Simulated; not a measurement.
# ThBa2Cu2S5, a composed functional: a self-consistent calculation at fixed positions

Program: an electronic-structure code (development build), plane waves with its own PAW datasets. The cell matches entry 1562707 of the Crystallography Open Database, at 1.025 times its volume per atom.

## Input

Lengths are in Å, energies in eV and positions fractional. Keys for the starting density, mixing and convergence are left out.

```yaml
crystal:
  lattice:
    - [6.83646426, 2.07484392, 0.0]
    - [6.83646426, -2.07484392, 0.0]
    - [4.1184031, 0.0, -8.4849063]
  atoms:
    - { symbol: Th, position: [0.0, 0.0, 0.0] }
    - { symbol: Ba, position: [0.17549, 0.17549, 0.3076] }
    - { symbol: Ba, position: [0.82451, 0.82451, 0.6924] }
    - { symbol: Cu, position: [0.55513, 0.55513, 0.70028] }
    - { symbol: Cu, position: [0.44487, 0.44487, 0.29972] }
    - { symbol: S, position: [0.14893, 0.14893, 0.68604] }
    - { symbol: S, position: [0.85107, 0.85107, 0.31396] }
    - { symbol: S, position: [0.38445, 0.38445, 0.93502] }
    - { symbol: S, position: [0.61555, 0.61555, 0.06498] }
    - { symbol: S, position: [0.5, 0.5, 0.5] }
kpoints:
  mp_grid: { grid: [5, 5, 2], shift: [0.0, 0.0, 0.5] }
magnetization:
  spin_polarized: false
scf:
  occupations: { method: methfessel_paxton, width: 0.0276 }
  lower_state_search: "off"
hamiltonian:
  pseudopotentials: { kind: paw }
  xc: { exchange: slater, correlation: pbe }
basis:
  ecutwfc: 420
```

## Result

- Free energy: -41524.6892 eV per cell, -4152.4689 eV per atom (its zero depends on the PAW datasets)
- Energy extrapolated to zero smearing: -41524.6892 eV per cell
- Valence electrons: 100
- k-points at the start of the run: 15
- Spin: not polarised

Electrons near each atom are the smooth valence density's integral over a sphere (radii in Å: Th 1.40, Ba 1.40, Cu 1.40, S 1.32). The spheres may overlap, only waves up to 11 Å⁻¹ are summed, and the values aren't ionic charges.

| Atom | Electrons |
|---|---|
| Th 1 | 8.55 |
| Ba 2 | 7.32 |
| Ba 3 | 7.32 |
| Cu 4 | 18.60 |
| Cu 5 | 18.60 |
| S 6 | 5.30 |
| S 7 | 5.30 |
| S 8 | 5.28 |
| S 9 | 5.28 |
| S 10 | 5.36 |

Long-wave Fourier components of the smooth valence density, as the integral over the cell of the density times exp(-iG·r), in electrons:

| h k l | d, Å | Re | Im |
|---|---|---|---|
| 0 0 1 | 8.485 | -6.85 | 0.00 |
| 1 1 1 | 6.511 | 16.2 | 0.00 |
| 1 1 0 | 6.150 | 30.5 | 0.00 |
| 1 1 2 | 4.540 | -19.9 | 0.00 |
| 0 0 2 | 4.242 | -24.4 | 0.00 |
| 1 1 -1 | 4.186 | -16.9 | 0.00 |
| 0 1 0 | 3.932 | -24.7 | 0.00 |
| 1 0 0 | 3.932 | -24.7 | 0.00 |
| 0 1 1 | 3.774 | -0.88 | 0.00 |
| 1 0 1 | 3.774 | -0.88 | 0.00 |
| 2 2 1 | 3.407 | 29.3 | 0.00 |
| 0 1 -1 | 3.392 | 20.1 | 0.00 |
| 1 0 -1 | 3.392 | 20.1 | 0.00 |
| 2 2 2 | 3.255 | -16.6 | 0.00 |

This state isn't known to be the ground state.
